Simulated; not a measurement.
# TbSi2Ag2, PBE: a self-consistent calculation at fixed positions

Program: an electronic-structure code (development build), plane waves with its own PAW datasets. The cell is strained, with displaced atoms. It was generated, and needn't be a real material.

## Input

Lengths are in Å, energies in eV and positions fractional. Keys for the starting density, mixing and convergence are left out.

```yaml
crystal:
  lattice:
    - [-0.136494, 4.095664, -0.016137]
    - [4.020622, -0.136494, 0.102886]
    - [1.808503, 2.000534, -5.243506]
  atoms:
    - { symbol: Tb, position: [0.985627, 0.994694, 0.006295] }
    - { symbol: Si, position: [0.411315, 0.394215, 0.202415] }
    - { symbol: Si, position: [0.630057, 0.592339, 0.781766] }
    - { symbol: Ag, position: [0.7451, 0.252262, 0.501513] }
    - { symbol: Ag, position: [0.245027, 0.746859, 0.519141] }
kpoints:
  mp_grid: { grid: [5, 5, 4], shift: [0.5, 0.0, 0.5] }
magnetization:
  spin_polarized: false
scf:
  occupations: { method: methfessel_paxton, width: 0.0186 }
  lower_state_search: "off"
hamiltonian:
  pseudopotentials: { kind: paw }
  xc: pbe
basis:
  ecutwfc: 420
```

## Result

- Free energy: -26392.5071 eV per cell, -5278.5014 eV per atom (its zero depends on the PAW datasets)
- Energy extrapolated to zero smearing: -26392.5070 eV per cell
- Valence electrons: 65
- k-points at the start of the run: 50
- Spin: not polarised

Electrons near each atom are the smooth valence density's integral over a sphere (radii in Å: Tb 1.40, Si 1.40, Ag 1.40). The spheres may overlap, only waves up to 11 Å⁻¹ are summed, and the values aren't ionic charges.

| Atom | Electrons |
|---|---|
| Tb 1 | 16.91 |
| Si 2 | 3.63 |
| Si 3 | 3.80 |
| Ag 4 | 18.39 |
| Ag 5 | 18.38 |

Long-wave Fourier components of the smooth valence density, as its integral over the cell times exp(-iG·r), in electrons:

| h k l | d, Å | Re | Im |
|---|---|---|---|
| 0 0 1 | 5.282 | -15.6 | 1.58 |
| 1 0 1 | 3.820 | 12.2 | 0.90 |
| 0 1 0 | 3.813 | 10.1 | 0.32 |
| 1 0 0 | 3.806 | 10.7 | 1.62 |
| 0 1 1 | 3.688 | 9.59 | -0.26 |
| 1 -1 0 | 2.964 | -11.4 | -0.44 |
| 1 1 1 | 2.772 | -11.3 | 1.58 |
| 0 1 -1 | 2.715 | 12.9 | 0.90 |
| 1 0 2 | 2.675 | 8.55 | 0.36 |
| 1 0 -1 | 2.661 | 9.72 | 1.15 |
| 0 0 2 | 2.641 | 31.6 | -3.90 |
| 1 -1 1 | 2.631 | 33.5 | -0.69 |
| 0 1 2 | 2.582 | 12.8 | -0.66 |
| 1 -1 -1 | 2.540 | 32.1 | 2.96 |

This state isn't known to be the ground state.
